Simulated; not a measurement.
# In8Pt2Yb2, PBE: a self-consistent calculation at fixed positions

Program: an electronic-structure code (development build), plane waves with its own PAW datasets. The cell matches entry 1536986 of the Crystallography Open Database, at 1.017 times its volume per atom.

## Input

Lengths are in Å, energies in eV and positions fractional. Keys for the starting density, mixing and convergence are left out.

```yaml
crystal:
  lattice:
    - [4.46993, 0.0, 0.0]
    - [2.234965, -8.321411, 0.0]
    - [0.0, 0.0, -7.558154]
  atoms:
    - { symbol: In, position: [0.5, 0.0, 0.0] }
    - { symbol: In, position: [0.5, 0.0, 0.5] }
    - { symbol: Pt, position: [0.77375, 0.4525, 0.75] }
    - { symbol: Pt, position: [0.22625, 0.5475, 0.25] }
    - { symbol: In, position: [0.31762, 0.36476, 0.95174] }
    - { symbol: In, position: [0.68238, 0.63524, 0.45174] }
    - { symbol: In, position: [0.68238, 0.63524, 0.04826] }
    - { symbol: In, position: [0.31762, 0.36476, 0.54826] }
    - { symbol: Yb, position: [0.12919, 0.74162, 0.75] }
    - { symbol: Yb, position: [0.87081, 0.25838, 0.25] }
    - { symbol: In, position: [0.93584, 0.12832, 0.75] }
    - { symbol: In, position: [0.06416, 0.87168, 0.25] }
kpoints:
  mp_grid: { grid: [4, 2, 3], shift: [0.5, 0.0, 0.0] }
magnetization:
  spin_polarized: false
scf:
  occupations: { method: fermi_dirac }
  lower_state_search: "off"
hamiltonian:
  pseudopotentials: { kind: paw }
  xc: pbe
basis:
  ecutwfc: 420
```

## Result

- Free energy: -97424.5806 eV per cell, -8118.7151 eV per atom (its zero depends on the PAW datasets)
- Energy extrapolated to zero smearing: -97424.4487 eV per cell
- Valence electrons: 188
- k-points at the start of the run: 8
- Spin: not polarised

Electrons near each atom are the smooth valence density's integral over a sphere (radii in Å: In 1.40, Pt 1.40, Yb 1.40). The spheres may overlap, only waves up to 11 Å⁻¹ are summed, and the values aren't ionic charges.

| Atom | Electrons |
|---|---|
| In 1 | 11.44 |
| In 2 | 11.44 |
| Pt 3 | 17.08 |
| Pt 4 | 17.08 |
| In 5 | 11.57 |
| In 6 | 11.57 |
| In 7 | 11.57 |
| In 8 | 11.57 |
| Yb 9 | 21.98 |
| Yb 10 | 21.98 |
| In 11 | 11.50 |
| In 12 | 11.50 |

Long-wave Fourier components of the smooth valence density, as its integral over the cell times exp(-iG·r), in electrons:

| h k l | d, Å | Re | Im |
|---|---|---|---|
| 0 1 0 | 8.321 | -25.6 | 0.00 |
| 0 1 1 | 5.595 | -7.51 | 0.00 |
| 0 1 -1 | 5.595 | 7.51 | 0.00 |
| 1 0 0 | 4.317 | 13.3 | 0.00 |
| 1 1 0 | 4.317 | 13.3 | 0.00 |
| 0 2 0 | 4.161 | -1.92 | 0.00 |
| 0 0 2 | 3.779 | -33.5 | 0.00 |
| 1 0 1 | 3.749 | 3.72 | 0.00 |
| 1 0 -1 | 3.749 | -3.72 | 0.00 |
| 1 1 1 | 3.749 | -3.71 | 0.00 |
| 1 1 -1 | 3.749 | 3.71 | 0.00 |
| 0 2 1 | 3.645 | -3.29 | 0.00 |
| 0 2 -1 | 3.645 | 3.29 | 0.00 |
| 1 2 0 | 3.481 | -16.0 | 0.00 |

This state isn't known to be the ground state.
